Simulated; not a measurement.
# Ga2O4Cl2Sb2, PBE: a self-consistent calculation at fixed positions

Program: an electronic-structure code (development build), plane waves with its own PAW datasets. The cell is disordered. It was generated, and needn't be a real material.

## Input

Lengths are in Å, energies in eV and positions fractional. Keys for the starting density, mixing and convergence are left out.

```yaml
crystal:
  lattice:
    - [6.23164, -1.329063, -0.897511]
    - [-0.935599, 5.088418, -2.930316]
    - [0.831135, 0.518466, 5.742566]
  atoms:
    - { symbol: Ga, position: [0.481882, 0.532533, 0.747037] }
    - { symbol: Ga, position: [0.938006, 0.537325, 0.113357] }
    - { symbol: O, position: [0.663988, 0.182844, 0.71558] }
    - { symbol: O, position: [0.143214, 0.027758, 0.307301] }
    - { symbol: O, position: [0.8462, 0.804609, 0.72148] }
    - { symbol: O, position: [0.820226, 0.918001, 0.120733] }
    - { symbol: Cl, position: [0.055558, 0.497656, 0.567687] }
    - { symbol: Cl, position: [0.187298, 0.091943, 0.743322] }
    - { symbol: Sb, position: [0.518656, 0.155362, 0.137159] }
    - { symbol: Sb, position: [0.427866, 0.710765, 0.326999] }
kpoints:
  mp_grid: { grid: [3, 4, 4], shift: [0.0, 0.0, 0.0] }
magnetization:
  spin_polarized: false
scf:
  occupations: { method: fermi_dirac }
  lower_state_search: "off"
hamiltonian:
  pseudopotentials: { kind: paw }
  xc: pbe
basis:
  ecutwfc: 420
```

## Result

- Free energy: -24949.8024 eV per cell, -2494.9802 eV per atom (its zero depends on the PAW datasets)
- Energy extrapolated to zero smearing: -24949.6467 eV per cell
- Valence electrons: 94
- k-points at the start of the run: 26
- Spin: not polarised

Electrons near each atom are the smooth valence density's integral over a sphere (radii in Å: Ga 1.40, O 0.95, Cl 1.28, Sb 1.40). The spheres may overlap, only waves up to 11 Å⁻¹ are summed, and the values aren't ionic charges.

| Atom | Electrons |
|---|---|
| Ga 1 | 11.54 |
| Ga 2 | 11.49 |
| O 3 | 5.32 |
| O 4 | 5.27 |
| O 5 | 5.22 |
| O 6 | 5.24 |
| Cl 7 | 6.05 |
| Cl 8 | 6.04 |
| Sb 9 | 12.72 |
| Sb 10 | 12.74 |

Long-wave Fourier components of the smooth valence density, as its integral over the cell times exp(-iG·r), in electrons:

| h k l | d, Å | Re | Im |
|---|---|---|---|
| 1 0 0 | 6.143 | -10.8 | 1.63 |
| 0 0 1 | 5.194 | 5.02 | -6.18 |
| 0 1 0 | 5.120 | -4.56 | 5.19 |
| 0 1 -1 | 4.927 | -2.72 | 1.01 |
| 1 -1 0 | 4.675 | -0.85 | -3.84 |
| 1 0 -1 | 4.296 | 4.60 | 11.0 |
| 1 -1 1 | 4.146 | -5.54 | 5.44 |
| 1 0 1 | 3.703 | -2.03 | 9.35 |
| 1 1 -1 | 3.599 | -5.92 | 1.03 |
| 1 1 0 | 3.459 | -0.78 | 4.42 |
| 2 0 0 | 3.071 | 22.2 | 7.85 |
| 2 -1 0 | 3.067 | 0.49 | -14.4 |
| 1 -1 -1 | 3.051 | -2.46 | -25.7 |
| 0 1 1 | 3.026 | 5.59 | -11.9 |

This state isn't known to be the ground state.
